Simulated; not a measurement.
# InSb, a composed functional: a self-consistent calculation at fixed positions

Program: an electronic-structure code (development build), plane waves with its own PAW datasets. The cell matches entry 1540804 of the Crystallography Open Database, at 1.020 times its volume per atom.

## Input

Lengths are in Å, energies in eV and positions fractional. Keys for the starting density, mixing and convergence are left out.

```yaml
crystal:
  lattice:
    - [5.65618522, 0.0, 0.0]
    - [0.0, 2.93884027, 0.0]
    - [0.0, 0.0, 3.08683942]
  atoms:
    - { symbol: In, position: [0.0, 0.0, 0.0] }
    - { symbol: Sb, position: [0.5, 0.0, 0.25] }
kpoints:
  mp_grid: { grid: [3, 6, 6], shift: [0.5, 0.5, 0.0] }
magnetization:
  spin_polarized: false
scf:
  occupations: { method: gaussian, width: 0.1385 }
hamiltonian:
  pseudopotentials: { kind: paw }
  xc:
    exchange: { pbe: { weight: 1.0, kappa: 1.13, mu: 0.1448 } }
    correlation: { pbe: 1.0 }
basis:
  ecutwfc: 420
```

## Result

- Free energy: -11957.0588 eV per cell, -5978.5294 eV per atom (its zero depends on the PAW datasets)
- Energy extrapolated to zero smearing: -11957.0477 eV per cell
- Valence electrons: 28
- k-points at the start of the run: 24
- Spin: not polarised

Electrons near each atom are the smooth valence density's integral over a sphere (radii in Å: In 1.40, Sb 1.40). The spheres may overlap, only waves up to 11 Å⁻¹ are summed, and the values aren't ionic charges.

| Atom | Electrons |
|---|---|
| In 1 | 11.49 |
| Sb 2 | 13.10 |

Long-wave Fourier components of the smooth valence density, as its integral over the cell times exp(-iG·r), in electrons:

| h k l | d, Å | Re | Im |
|---|---|---|---|
| 1 0 0 | 5.656 | -1.69 | 0.00 |
| 0 0 1 | 3.087 | 7.73 | -9.07 |
| 0 1 0 | 2.939 | 16.1 | 0.00 |
| 2 0 0 | 2.828 | 15.5 | 0.00 |
| 1 0 1 | 2.710 | 6.84 | 8.09 |
| 1 0 -1 | 2.710 | 6.84 | -8.09 |
| 1 1 0 | 2.608 | -1.26 | 0.00 |
| 1 -1 0 | 2.608 | -1.26 | 0.00 |
| 0 1 1 | 2.128 | 5.17 | -6.31 |
| 0 1 -1 | 2.128 | 5.17 | 6.31 |
| 2 0 1 | 2.085 | 5.01 | -6.11 |
| 2 0 -1 | 2.085 | 5.01 | 6.11 |
| 2 1 0 | 2.038 | 10.8 | 0.00 |
| 2 -1 0 | 2.038 | 10.8 | 0.00 |

This state isn't known to be the ground state.
